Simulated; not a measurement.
# Zr2N2Br2, PBE: a self-consistent calculation at fixed positions

Program: an electronic-structure code (development build), plane waves with its own PAW datasets. The cell matches entry 1537487 of the Crystallography Open Database, at 1.042 times its volume per atom.

## Input

Lengths are in Å, energies in eV and positions fractional. Keys for the starting density, mixing and convergence are left out.

```yaml
crystal:
  lattice:
    - [4.173134, 0.0, 0.0]
    - [0.0, 3.630707, 0.0]
    - [0.0, 0.0, 8.821778]
  atoms:
    - { symbol: Zr, position: [0.0, 0.5, 0.095] }
    - { symbol: Zr, position: [0.5, 0.0, 0.905] }
    - { symbol: "N", position: [0.0, 0.0, 0.965] }
    - { symbol: "N", position: [0.5, 0.5, 0.035] }
    - { symbol: Br, position: [0.0, 0.0, 0.35] }
    - { symbol: Br, position: [0.5, 0.5, 0.65] }
kpoints:
  mp_grid: { grid: [4, 5, 2], shift: [0.0, 0.0, 0.5] }
magnetization:
  spin_polarized: false
scf:
  occupations: { method: fermi_dirac }
  lower_state_search: "off"
hamiltonian:
  pseudopotentials: { kind: paw }
  xc: pbe
basis:
  ecutwfc: 420
```

## Result

- Free energy: -14711.6727 eV per cell, -2451.9454 eV per atom (its zero depends on the PAW datasets)
- Energy extrapolated to zero smearing: -14711.6727 eV per cell
- Valence electrons: 48
- k-points at the start of the run: 9
- Spin: not polarised

Electrons near each atom are the smooth valence density's integral over a sphere (radii in Å: Zr 1.40, N 1.02, Br 1.40). The spheres may overlap, only waves up to 11 Å⁻¹ are summed, and the values aren't ionic charges.

| Atom | Electrons |
|---|---|
| Zr 1 | 10.22 |
| Zr 2 | 10.22 |
| N 3 | 5.02 |
| N 4 | 5.02 |
| Br 5 | 6.06 |
| Br 6 | 6.06 |

Long-wave Fourier components of the smooth valence density, as its integral over the cell times exp(-iG·r), in electrons:

| h k l | d, Å | Re | Im |
|---|---|---|---|
| 0 0 1 | 8.822 | 19.7 | 0.00 |
| 0 0 2 | 4.411 | 11.0 | 0.00 |
| 1 0 1 | 3.772 | 0.00 | -12.9 |
| 1 0 -1 | 3.772 | 0.00 | 12.9 |
| 0 1 1 | 3.357 | 0.00 | 3.32 |
| 0 1 -1 | 3.357 | 0.00 | -3.32 |
| 1 0 2 | 3.031 | 0.00 | -2.57 |
| 1 0 -2 | 3.031 | 0.00 | 2.57 |
| 0 0 3 | 2.941 | 8.50 | 0.00 |
| 0 1 2 | 2.803 | 0.00 | 17.6 |
| 0 1 -2 | 2.803 | 0.00 | -17.6 |
| 1 1 0 | 2.739 | 0.72 | 0.00 |
| 1 -1 0 | 2.739 | 0.72 | 0.00 |
| 1 1 1 | 2.616 | -4.56 | 0.00 |

This state isn't known to be the ground state.
